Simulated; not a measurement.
# As3Sc3I3, PBE: a self-consistent calculation at fixed positions

Program: an electronic-structure code (development build), plane waves with its own PAW datasets. The cell is a known structure type with other elements put in, at an estimated volume. It was generated, and needn't be a real material.

## Input

Lengths are in Å, energies in eV and positions fractional. Keys for the starting density, mixing and convergence are left out.

```yaml
crystal:
  lattice:
    - [5.232962, 9.063751, 0.0]
    - [-5.232962, 9.063751, 0.0]
    - [0.0, 0.0, 4.073493]
  atoms:
    - { symbol: As, position: [0.814, 0.365, 0.5] }
    - { symbol: As, position: [0.365, 0.821, 0.5] }
    - { symbol: As, position: [0.821, 0.814, 0.5] }
    - { symbol: Sc, position: [0.184, 0.184, 0.5] }
    - { symbol: Sc, position: [0.184, 0.632, 0.5] }
    - { symbol: Sc, position: [0.632, 0.184, 0.5] }
    - { symbol: I, position: [0.517, 0.981, 0.0] }
    - { symbol: I, position: [0.981, 0.502, 0.0] }
    - { symbol: I, position: [0.502, 0.517, 0.0] }
kpoints:
  mp_grid: { grid: [2, 2, 5], shift: [0.0, 0.0, 0.5] }
magnetization:
  spin_polarized: false
scf:
  occupations: { method: fermi_dirac }
  lower_state_search: "off"
hamiltonian:
  pseudopotentials: { kind: paw }
  xc: pbe
basis:
  ecutwfc: 420
```

## Result

- Free energy: -43509.5374 eV per cell, -4834.3930 eV per atom (its zero depends on the PAW datasets)
- Energy extrapolated to zero smearing: -43509.3223 eV per cell
- Valence electrons: 129
- k-points at the start of the run: 6
- Spin: not polarised

Electrons near each atom are the smooth valence density's integral over a sphere (radii in Å: As 1.40, Sc 1.40, I 1.40). The spheres may overlap, only waves up to 11 Å⁻¹ are summed, and the values aren't ionic charges.

| Atom | Electrons |
|---|---|
| As 1 | 13.57 |
| As 2 | 13.57 |
| As 3 | 13.57 |
| Sc 4 | 9.13 |
| Sc 5 | 9.13 |
| Sc 6 | 9.13 |
| I 7 | 14.94 |
| I 8 | 14.94 |
| I 9 | 14.94 |

Long-wave Fourier components of the smooth valence density, as its integral over the cell times exp(-iG·r), in electrons:

| h k l | d, Å | Re | Im |
|---|---|---|---|
| 0 1 0 | 9.064 | -12.2 | 8.19 |
| 1 0 0 | 9.064 | -12.2 | 8.19 |
| 1 1 0 | 9.064 | -12.2 | -8.19 |
| 1 -1 0 | 5.233 | -33.1 | 1.50 |
| 2 1 0 | 5.233 | -33.1 | -1.50 |
| 1 2 0 | 5.233 | -33.1 | 1.50 |
| 0 2 0 | 4.532 | 9.57 | 10.7 |
| 2 0 0 | 4.532 | 9.57 | 10.7 |
| 2 2 0 | 4.532 | 9.57 | -10.7 |
| 0 0 1 | 4.074 | -21.1 | 0.00 |
| 0 1 1 | 3.716 | -14.7 | -1.59 |
| 0 1 -1 | 3.716 | -14.7 | -1.59 |
| 1 0 1 | 3.716 | -14.7 | -1.59 |
| 1 0 -1 | 3.716 | -14.7 | -1.59 |

This state isn't known to be the ground state.
